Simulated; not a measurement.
# CuLu, r2SCAN with spin-orbit coupling: a self-consistent calculation at fixed positions

Program: an electronic-structure code (development build), plane waves with its own PAW datasets. The cell is a known structure type with other elements put in, at an estimated volume. It was generated, and needn't be a real material.

## Input

Lengths are in Å, energies in eV and positions fractional. Keys for the starting density, mixing and convergence are left out.

```yaml
crystal:
  lattice:
    - [3.313697, 0.0, 0.0]
    - [0.0, 3.313697, 0.0]
    - [0.0, 0.0, 3.313697]
  atoms:
    - { symbol: Cu, position: [0.0, 0.0, 0.0] }
    - { symbol: Lu, position: [0.5, 0.5, 0.5] }
kpoints:
  mp_grid: { grid: [5, 5, 5], shift: [0.0, 0.0, 0.0] }
magnetization:
  noncollinear: true
  spin_orbit: true
scf:
  occupations: { method: cold, width: 0.0165 }
hamiltonian:
  pseudopotentials: { kind: paw_fr }
  xc: r2scan
basis:
  ecutwfc: 500
```

## Result

- Free energy: -21349.0521 eV per cell, -10674.5261 eV per atom (its zero depends on the PAW datasets)
- Energy extrapolated to zero smearing: -21349.0520 eV per cell
- Valence electrons: 44
- k-points at the start of the run: 10
- Spin: spinor wavefunctions, with every site's spin moment under 0.01 μB

Electrons near each atom are the smooth valence density's integral over a sphere (radii in Å: Cu 1.40, Lu 1.40). The spheres may overlap, only waves up to 11 Å⁻¹ are summed, and the values aren't ionic charges.

| Atom | Electrons |
|---|---|
| Cu 1 | 18.60 |
| Lu 2 | 22.85 |

Long-wave Fourier components of the smooth valence density, as its integral over the cell times exp(-iG·r), in electrons:

| h k l | d, Å | Re | Im |
|---|---|---|---|
| 0 0 1 | 3.314 | -2.88 | 0.00 |
| 0 1 0 | 3.314 | -2.88 | 0.00 |
| 1 0 0 | 3.314 | -2.88 | 0.00 |
| 0 1 1 | 2.343 | 27.2 | 0.00 |
| 0 1 -1 | 2.343 | 27.2 | 0.00 |
| 1 0 1 | 2.343 | 27.2 | 0.00 |
| 1 0 -1 | 2.343 | 27.2 | 0.00 |
| 1 1 0 | 2.343 | 27.2 | 0.00 |
| 1 -1 0 | 2.343 | 27.2 | 0.00 |
| 1 1 1 | 1.913 | -1.19 | 0.00 |
| 1 1 -1 | 1.913 | -1.19 | 0.00 |
| 1 -1 1 | 1.913 | -1.19 | 0.00 |
| 1 -1 -1 | 1.913 | -1.19 | 0.00 |
| 0 0 2 | 1.657 | 19.5 | 0.00 |

This state isn't known to be the ground state.
